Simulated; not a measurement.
# B2S2O2, r2SCAN: a self-consistent calculation at fixed positions

Program: an electronic-structure code (development build), plane waves with its own PAW datasets. The cell is a known structure type with other elements put in, at an estimated volume, with no exact symmetry. It was generated, and needn't be a real material.

## Input

Lengths are in Å, energies in eV and positions fractional. Keys for the starting density, mixing and convergence are left out.

```yaml
crystal:
  lattice:
    - [3.28622148, -0.00802289, 0.02323144]
    - [-0.00802289, 3.1706221, -0.05847946]
    - [0.04059233, -0.10217985, 5.63709943]
  atoms:
    - { symbol: B, position: [0.245117, 0.258587, 0.194864] }
    - { symbol: B, position: [0.754104, 0.770546, 0.835318] }
    - { symbol: S, position: [0.275494, 0.252986, 0.636116] }
    - { symbol: S, position: [0.756663, 0.750904, 0.363494] }
    - { symbol: O, position: [0.75892, 0.249836, 0.995136] }
    - { symbol: O, position: [0.218363, 0.754051, 0.029002] }
kpoints:
  mp_grid: { grid: [6, 6, 3], shift: [0.5, 0.0, 0.5] }
magnetization:
  spin_polarized: false
scf:
  occupations: { method: fermi_dirac }
  lower_state_search: "off"
hamiltonian:
  pseudopotentials: { kind: paw }
  xc: r2scan
basis:
  ecutwfc: 500
```

## Result

- Free energy: -3250.5179 eV per cell, -541.7530 eV per atom (its zero depends on the PAW datasets)
- Energy extrapolated to zero smearing: -3250.4647 eV per cell
- Valence electrons: 30
- k-points at the start of the run: 54
- Spin: not polarised

Electrons near each atom are the smooth valence density's integral over a sphere (radii in Å: B 1.15, S 1.32, O 0.95). The spheres may overlap, only waves up to 11 Å⁻¹ are summed, and the values aren't ionic charges.

| Atom | Electrons |
|---|---|
| B 1 | 2.38 |
| B 2 | 2.41 |
| S 3 | 5.14 |
| S 4 | 5.18 |
| O 5 | 5.67 |
| O 6 | 5.66 |

Long-wave Fourier components of the smooth valence density, as its integral over the cell times exp(-iG·r), in electrons:

| h k l | d, Å | Re | Im |
|---|---|---|---|
| 0 0 1 | 5.634 | 6.62 | -1.01 |
| 1 0 0 | 3.286 | 0.90 | 0.13 |
| 0 1 0 | 3.169 | 0.17 | -0.03 |
| 1 0 1 | 2.856 | 1.96 | -0.20 |
| 1 0 -1 | 2.821 | 0.53 | 0.81 |
| 0 0 2 | 2.817 | 6.22 | -0.99 |
| 0 1 -1 | 2.806 | -2.27 | -0.02 |
| 0 1 1 | 2.720 | 2.53 | 0.19 |
| 1 -1 0 | 2.286 | -3.28 | -0.68 |
| 1 1 0 | 2.276 | 3.34 | 0.80 |
| 1 0 2 | 2.154 | -3.36 | 0.40 |
| 1 -1 1 | 2.146 | -7.50 | 0.06 |
| 0 1 -2 | 2.145 | 1.48 | -0.16 |
| 1 0 -2 | 2.124 | 4.88 | 0.36 |

This state isn't known to be the ground state.
